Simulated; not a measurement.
# Bi4PbSnCdS9, PBE: a self-consistent calculation at fixed positions

Program: an electronic-structure code (development build), plane waves with its own PAW datasets. The cell is a crystal's, with a point defect. It was generated, and needn't be a real material.

## Input

Lengths are in Å, energies in eV and positions fractional. Keys for the starting density, mixing and convergence are left out.

```yaml
crystal:
  lattice:
    - [0.070154, 3.977797, -0.056013]
    - [6.64404, -1.873848, 0.182663]
    - [2.286057, 0.253873, -14.865302]
  atoms:
    - { symbol: Bi, position: [0.676637, 0.494557, 0.869522] }
    - { symbol: Bi, position: [0.234224, 0.500616, 0.130258] }
    - { symbol: Bi, position: [0.345533, 0.715082, 0.567371] }
    - { symbol: Bi, position: [0.684983, 0.303867, 0.425985] }
    - { symbol: Pb, position: [0.057332, 0.106857, 0.680256] }
    - { symbol: Sn, position: [0.935874, 0.895115, 0.30408] }
    - { symbol: Cd, position: [0.942123, 0.995865, 0.999385] }
    - { symbol: S, position: [0.587243, 0.298304, 0.025518] }
    - { symbol: S, position: [0.324068, 0.699721, 0.975564] }
    - { symbol: S, position: [0.154726, 0.235581, 0.85349] }
    - { symbol: S, position: [0.823069, 0.77046, 0.161948] }
    - { symbol: S, position: [0.051467, 0.989872, 0.494078] }
    - { symbol: S, position: [0.722096, 0.404845, 0.602522] }
    - { symbol: S, position: [0.227228, 0.562547, 0.38211] }
    - { symbol: S, position: [0.410512, 0.848517, 0.719275] }
    - { symbol: S, position: [0.55958, 0.135414, 0.275461] }
kpoints:
  mp_grid: { grid: [5, 3, 2], shift: [0.0, 0.0, 0.5] }
magnetization:
  spin_polarized: false
scf:
  occupations: { method: gaussian, width: 0.1174 }
  lower_state_search: "off"
hamiltonian:
  pseudopotentials: { kind: paw }
  xc: pbe
total_charge: 2
basis:
  ecutwfc: 420
```

## Result

- Free energy: -83911.1105 eV per cell, -5244.4444 eV per atom (its zero depends on the PAW datasets)
- Energy extrapolated to zero smearing: -83911.0932 eV per cell
- Valence electrons: 160
- k-points at the start of the run: 15
- Spin: not polarised

Electrons near each atom are the smooth valence density's integral over a sphere (radii in Å: Bi 1.40, Pb 1.40, Sn 1.40, Cd 1.40, S 1.32). The spheres may overlap, only waves up to 11 Å⁻¹ are summed, and the values aren't ionic charges.

| Atom | Electrons |
|---|---|
| Bi 1 | 12.71 |
| Bi 2 | 12.62 |
| Bi 3 | 12.64 |
| Bi 4 | 12.69 |
| Pb 5 | 11.90 |
| Sn 6 | 12.09 |
| Cd 7 | 18.52 |
| S 8 | 5.25 |
| S 9 | 5.25 |
| S 10 | 5.33 |
| S 11 | 5.31 |
| S 12 | 5.22 |
| S 13 | 5.19 |
| S 14 | 5.27 |
| S 15 | 5.28 |
| S 16 | 5.26 |

Long-wave Fourier components of the smooth valence density, as its integral over the cell times exp(-iG·r), in electrons:

| h k l | d, Å | Re | Im |
|---|---|---|---|
| 0 0 1 | 14.909 | 4.23 | -2.00 |
| 0 0 2 | 7.455 | 19.4 | -0.26 |
| 0 1 0 | 6.623 | 5.05 | 0.17 |
| 0 1 1 | 6.363 | 3.81 | 0.29 |
| 0 1 -1 | 5.783 | -6.88 | 0.12 |
| 0 1 2 | 5.300 | 9.29 | -3.39 |
| 0 0 3 | 4.970 | 17.4 | 4.37 |
| 0 1 -2 | 4.663 | -13.7 | 1.49 |
| 0 1 3 | 4.245 | 23.0 | 2.37 |
| 1 0 0 | 3.839 | 14.9 | 3.01 |
| 1 0 1 | 3.778 | 14.0 | -0.96 |
| 1 -1 0 | 3.776 | 18.1 | 4.50 |
| 0 1 -3 | 3.751 | 53.0 | -4.33 |
| 0 0 4 | 3.727 | -4.18 | 0.06 |

This state isn't known to be the ground state.
